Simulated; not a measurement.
# Y2P2Cu2, r2SCAN: a self-consistent calculation at fixed positions

Program: an electronic-structure code (development build), plane waves with its own PAW datasets. The cell is a known structure type with other elements put in, then strained and with its atoms displaced. It was generated, and needn't be a real material.

## Input

Lengths are in Å, energies in eV and positions fractional. Keys for the starting density, mixing and convergence are left out.

```yaml
crystal:
  lattice:
    - [4.336444, -0.01172, -0.063221]
    - [-2.178372, 3.863483, 0.01775]
    - [-0.115703, -0.029291, 7.668938]
  atoms:
    - { symbol: "Y", position: [0.096271, 0.035656, 0.977176] }
    - { symbol: "Y", position: [0.014841, 0.987865, 0.476071] }
    - { symbol: P, position: [0.317241, 0.645418, 0.737728] }
    - { symbol: P, position: [0.673479, 0.31792, 0.209599] }
    - { symbol: Cu, position: [0.388165, 0.705913, 0.209722] }
    - { symbol: Cu, position: [0.660859, 0.303592, 0.73178] }
kpoints:
  mp_grid: { grid: [5, 5, 3], shift: [0.0, 0.5, 0.0] }
magnetization:
  spin_polarized: false
scf:
  occupations: { method: fermi_dirac }
  lower_state_search: "off"
hamiltonian:
  pseudopotentials: { kind: paw }
  xc: r2scan
basis:
  ecutwfc: 500
```

## Result

- Free energy: -22504.5962 eV per cell, -3750.7660 eV per atom (its zero depends on the PAW datasets)
- Energy extrapolated to zero smearing: -22504.5260 eV per cell
- Valence electrons: 70
- k-points at the start of the run: 38
- Spin: not polarised

Electrons near each atom are the smooth valence density's integral over a sphere (radii in Å: Y 1.40, P 1.39, Cu 1.40). The spheres may overlap, only waves up to 11 Å⁻¹ are summed, and the values aren't ionic charges.

| Atom | Electrons |
|---|---|
| Y 1 | 8.80 |
| Y 2 | 8.70 |
| P 3 | 4.43 |
| P 4 | 4.46 |
| Cu 5 | 18.51 |
| Cu 6 | 18.49 |

Long-wave Fourier components of the smooth valence density, as its integral over the cell times exp(-iG·r), in electrons:

| h k l | d, Å | Re | Im |
|---|---|---|---|
| 0 0 1 | 7.666 | 3.25 | 0.52 |
| 0 1 0 | 3.857 | 0.59 | -1.05 |
| 0 0 2 | 3.833 | -21.9 | -9.31 |
| 1 -1 0 | 3.788 | -6.99 | -1.27 |
| 1 0 0 | 3.770 | -11.2 | -1.25 |
| 0 1 -1 | 3.456 | -25.9 | 4.45 |
| 0 1 1 | 3.436 | 24.5 | 1.37 |
| 1 -1 -1 | 3.427 | -23.0 | 6.23 |
| 1 0 -1 | 3.424 | 14.9 | -9.33 |
| 1 -1 1 | 3.366 | 20.8 | -0.12 |
| 1 0 1 | 3.345 | -21.2 | -2.95 |
| 0 1 -2 | 2.729 | 14.6 | -5.45 |
| 1 0 -2 | 2.728 | 26.0 | -16.1 |
| 1 -1 -2 | 2.725 | 19.2 | -10.9 |

This state isn't known to be the ground state.
